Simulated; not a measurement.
# Eu2P4Mn4, r2SCAN: a self-consistent calculation at fixed positions

Program: an electronic-structure code (development build), plane waves with its own PAW datasets. The cell is a slab in vacuum. It was generated, and needn't be a real material.

## Input

Lengths are in Å, energies in eV and positions fractional. Keys for the starting density, mixing and convergence are left out.

```yaml
crystal:
  lattice:
    - [6.968952, 0.0, 0.0]
    - [-0.092462, 4.170214, 0.0]
    - [0.0, 0.0, 14.50034]
  atoms:
    - { symbol: Eu, position: [0.007467, 0.244166, 0.14085] }
    - { symbol: Eu, position: [0.005247, 0.743281, 0.357728] }
    - { symbol: P, position: [0.259799, 0.773461, 0.22511] }
    - { symbol: P, position: [0.228912, 0.302388, 0.462433] }
    - { symbol: P, position: [0.752482, 0.730606, 0.031943] }
    - { symbol: P, position: [0.723391, 0.291974, 0.290748] }
    - { symbol: Mn, position: [0.582259, 0.740627, 0.225183] }
    - { symbol: Mn, position: [0.608543, 0.300863, 0.467158] }
    - { symbol: Mn, position: [0.378853, 0.709355, 0.059331] }
    - { symbol: Mn, position: [0.366228, 0.244638, 0.303719] }
kpoints:
  mp_grid: { grid: [3, 4, 1], shift: [0.5, 0.0, 0.0] }
magnetization:
  spin_polarized: false
scf:
  occupations: { method: gaussian, width: 0.1266 }
  lower_state_search: standard
hamiltonian:
  pseudopotentials: { kind: paw }
  xc: r2scan
basis:
  ecutwfc: 500
```

## Result

- Free energy: -36188.5068 eV per cell, -3618.8507 eV per atom (its zero depends on the PAW datasets)
- Energy extrapolated to zero smearing: -36188.4061 eV per cell
- Valence electrons: 114
- k-points at the start of the run: 7
- Spin: not polarised

Electrons near each atom are the smooth valence density's integral over a sphere (radii in Å: Eu 1.40, P 1.39, Mn 1.40). The spheres may overlap, only waves up to 11 Å⁻¹ are summed, and the values aren't ionic charges.

| Atom | Electrons |
|---|---|
| Eu 1 | 14.62 |
| Eu 2 | 14.72 |
| P 3 | 4.84 |
| P 4 | 4.25 |
| P 5 | 4.07 |
| P 6 | 4.60 |
| Mn 7 | 14.41 |
| Mn 8 | 13.83 |
| Mn 9 | 13.91 |
| Mn 10 | 14.38 |

Long-wave Fourier components of the smooth valence density, as its integral over the cell times exp(-iG·r), in electrons:

| h k l | d, Å | Re | Im |
|---|---|---|---|
| 0 0 1 | 14.500 | -3.59 | -73.8 |
| 0 0 2 | 7.250 | -7.55 | 1.62 |
| 1 0 0 | 6.967 | -12.7 | -5.55 |
| 1 0 1 | 6.280 | -3.73 | -1.85 |
| 1 0 -1 | 6.280 | 7.81 | -10.7 |
| 1 0 2 | 5.024 | -4.34 | 3.35 |
| 1 0 -2 | 5.024 | -1.54 | 2.75 |
| 0 0 3 | 4.833 | 1.47 | -11.4 |
| 0 1 0 | 4.170 | -8.90 | 0.40 |
| 0 1 1 | 4.008 | 4.56 | 22.1 |
| 0 1 -1 | 4.008 | -0.50 | 16.3 |
| 1 0 3 | 3.971 | -2.28 | -23.5 |
| 1 0 -3 | 3.971 | 5.12 | -0.37 |
| 0 0 4 | 3.625 | 6.37 | -8.29 |

This state isn't known to be the ground state.
